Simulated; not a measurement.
# Sc2B2O7, r2SCAN: a self-consistent calculation at fixed positions

Program: an electronic-structure code (development build), plane waves with its own PAW datasets. The cell is a known structure type with other elements put in, at an estimated volume, with no exact symmetry. It was generated, and needn't be a real material.

## Input

Lengths are in Å, energies in eV and positions fractional. Keys for the starting density, mixing and convergence are left out.

```yaml
crystal:
  lattice:
    - [3.12844992, 4.03511361, 0.17367469]
    - [3.13504956, -4.04015841, -0.11916089]
    - [0.98971371, -0.15837449, -4.33483578]
  atoms:
    - { symbol: Sc, position: [0.313693, 0.707676, 0.459642] }
    - { symbol: Sc, position: [0.690249, 0.300324, 0.511535] }
    - { symbol: B, position: [0.208391, 0.216307, 0.092223] }
    - { symbol: B, position: [0.789166, 0.777316, 0.933094] }
    - { symbol: O, position: [0.982681, 0.042024, 0.944122] }
    - { symbol: O, position: [0.413146, 0.407505, 0.757788] }
    - { symbol: O, position: [0.607124, 0.586938, 0.200548] }
    - { symbol: O, position: [0.387019, 0.118413, 0.277836] }
    - { symbol: O, position: [0.900144, 0.617238, 0.719897] }
    - { symbol: O, position: [0.595661, 0.890824, 0.727302] }
    - { symbol: O, position: [0.088661, 0.372795, 0.277916] }
kpoints:
  mp_grid: { grid: [4, 4, 4], shift: [0.5, 0.5, 0.0] }
magnetization:
  spin_polarized: false
scf:
  occupations: { method: fermi_dirac, width: 0.0801 }
  lower_state_search: "off"
hamiltonian:
  pseudopotentials: { kind: paw }
  xc: r2scan
basis:
  ecutwfc: 500
```

## Result

- Free energy: -8583.6422 eV per cell, -780.3311 eV per atom (its zero depends on the PAW datasets)
- Energy extrapolated to zero smearing: -8583.5490 eV per cell
- Valence electrons: 70
- k-points at the start of the run: 32
- Spin: not polarised

Electrons near each atom are the smooth valence density's integral over a sphere (radii in Å: Sc 1.40, B 1.15, O 0.95). The spheres may overlap, only waves up to 11 Å⁻¹ are summed, and the values aren't ionic charges.

| Atom | Electrons |
|---|---|
| Sc 1 | 10.03 |
| Sc 2 | 10.31 |
| B 3 | 4.55 |
| B 4 | 4.59 |
| O 5 | 5.84 |
| O 6 | 5.70 |
| O 7 | 5.87 |
| O 8 | 5.94 |
| O 9 | 5.74 |
| O 10 | 5.79 |
| O 11 | 5.83 |

Long-wave Fourier components of the smooth valence density, as its integral over the cell times exp(-iG·r), in electrons:

| h k l | d, Å | Re | Im |
|---|---|---|---|
| 1 0 0 | 4.907 | -8.52 | 1.13 |
| 0 1 0 | 4.840 | -7.64 | -1.98 |
| 0 0 1 | 4.335 | -9.38 | 0.38 |
| 1 -1 0 | 4.030 | 2.24 | 0.67 |
| 0 1 1 | 3.637 | 0.88 | 1.66 |
| 1 0 1 | 3.477 | -0.58 | 2.33 |
| 1 -1 -1 | 3.064 | 17.5 | 0.16 |
| 1 0 -1 | 3.060 | 16.5 | 0.15 |
| 1 1 0 | 3.059 | 0.47 | -2.31 |
| 0 1 -1 | 2.933 | 12.5 | -1.84 |
| 1 -1 1 | 2.850 | 17.1 | 3.32 |
| 1 1 1 | 2.798 | -14.8 | -0.20 |
| 2 -1 0 | 2.473 | 6.61 | 2.44 |
| 2 0 0 | 2.453 | 2.55 | 1.07 |

This state isn't known to be the ground state.
